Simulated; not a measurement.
# Cd4Te4Zn2, r2SCAN: a self-consistent calculation at fixed positions

Program: an electronic-structure code (development build), plane waves with its own PAW datasets. The cell is a known structure type with other elements put in, at an estimated volume, with no exact symmetry. It was generated, and needn't be a real material.

## Input

Lengths are in Å, energies in eV and positions fractional. Keys for the starting density, mixing and convergence are left out.

```yaml
crystal:
  lattice:
    - [-0.30006558, 0.03079855, 6.63128481]
    - [7.33295865, 0.13577312, -0.33469937]
    - [3.94607876, 6.8204897, -3.45020903]
  atoms:
    - { symbol: Cd, position: [0.190216, 0.165032, 0.32028] }
    - { symbol: Cd, position: [0.889771, 0.833867, 0.726101] }
    - { symbol: Cd, position: [0.348315, 0.467811, 0.723103] }
    - { symbol: Cd, position: [0.700924, 0.527078, 0.281129] }
    - { symbol: Te, position: [0.911012, 0.27996, 0.790019] }
    - { symbol: Te, position: [0.105095, 0.692847, 0.208102] }
    - { symbol: Te, position: [0.611032, 0.086873, 0.209004] }
    - { symbol: Te, position: [0.453304, 0.888583, 0.831986] }
    - { symbol: Zn, position: [0.256552, 0.004779, 0.990176] }
    - { symbol: Zn, position: [0.798394, 0.03369, 0.987619] }
kpoints:
  mp_grid: { grid: [3, 3, 3], shift: [0.5, 0.5, 0.5] }
magnetization:
  spin_polarized: false
scf:
  occupations: { method: fermi_dirac, width: 0.1137 }
  lower_state_search: "off"
hamiltonian:
  pseudopotentials: { kind: paw }
  xc: r2scan
basis:
  ecutwfc: 500
```

## Result

- Free energy: -67701.7721 eV per cell, -6770.1772 eV per atom (its zero depends on the PAW datasets)
- Energy extrapolated to zero smearing: -67701.6891 eV per cell
- Valence electrons: 168
- k-points at the start of the run: 14
- Spin: not polarised

Electrons near each atom are the smooth valence density's integral over a sphere (radii in Å: Cd 1.40, Te 1.40, Zn 1.40). The spheres may overlap, only waves up to 11 Å⁻¹ are summed, and the values aren't ionic charges.

| Atom | Electrons |
|---|---|
| Cd 1 | 18.52 |
| Cd 2 | 18.52 |
| Cd 3 | 18.53 |
| Cd 4 | 18.50 |
| Te 5 | 14.40 |
| Te 6 | 14.15 |
| Te 7 | 14.08 |
| Te 8 | 14.13 |
| Zn 9 | 11.42 |
| Zn 10 | 11.77 |

Long-wave Fourier components of the smooth valence density, as its integral over the cell times exp(-iG·r), in electrons:

| h k l | d, Å | Re | Im |
|---|---|---|---|
| 0 0 1 | 6.764 | 22.6 | 1.83 |
| 0 1 1 | 6.534 | 17.4 | 6.42 |
| 0 1 0 | 6.328 | 19.4 | -2.01 |
| 1 0 0 | 5.968 | 6.09 | 0.46 |
| 1 0 -1 | 5.911 | -4.07 | 1.41 |
| 1 -1 -1 | 5.140 | 14.9 | -2.88 |
| 1 1 0 | 4.694 | -2.30 | 2.41 |
| 1 -1 -2 | 4.128 | -8.31 | -1.07 |
| 1 -1 0 | 4.058 | 9.86 | -2.35 |
| 1 1 1 | 3.918 | -10.8 | 9.93 |
| 0 1 2 | 3.905 | 41.0 | 5.25 |
| 1 1 -1 | 3.798 | 20.6 | -8.73 |
| 0 1 -1 | 3.773 | 34.8 | 1.61 |
| 1 0 1 | 3.746 | -0.80 | 5.60 |

This state isn't known to be the ground state.
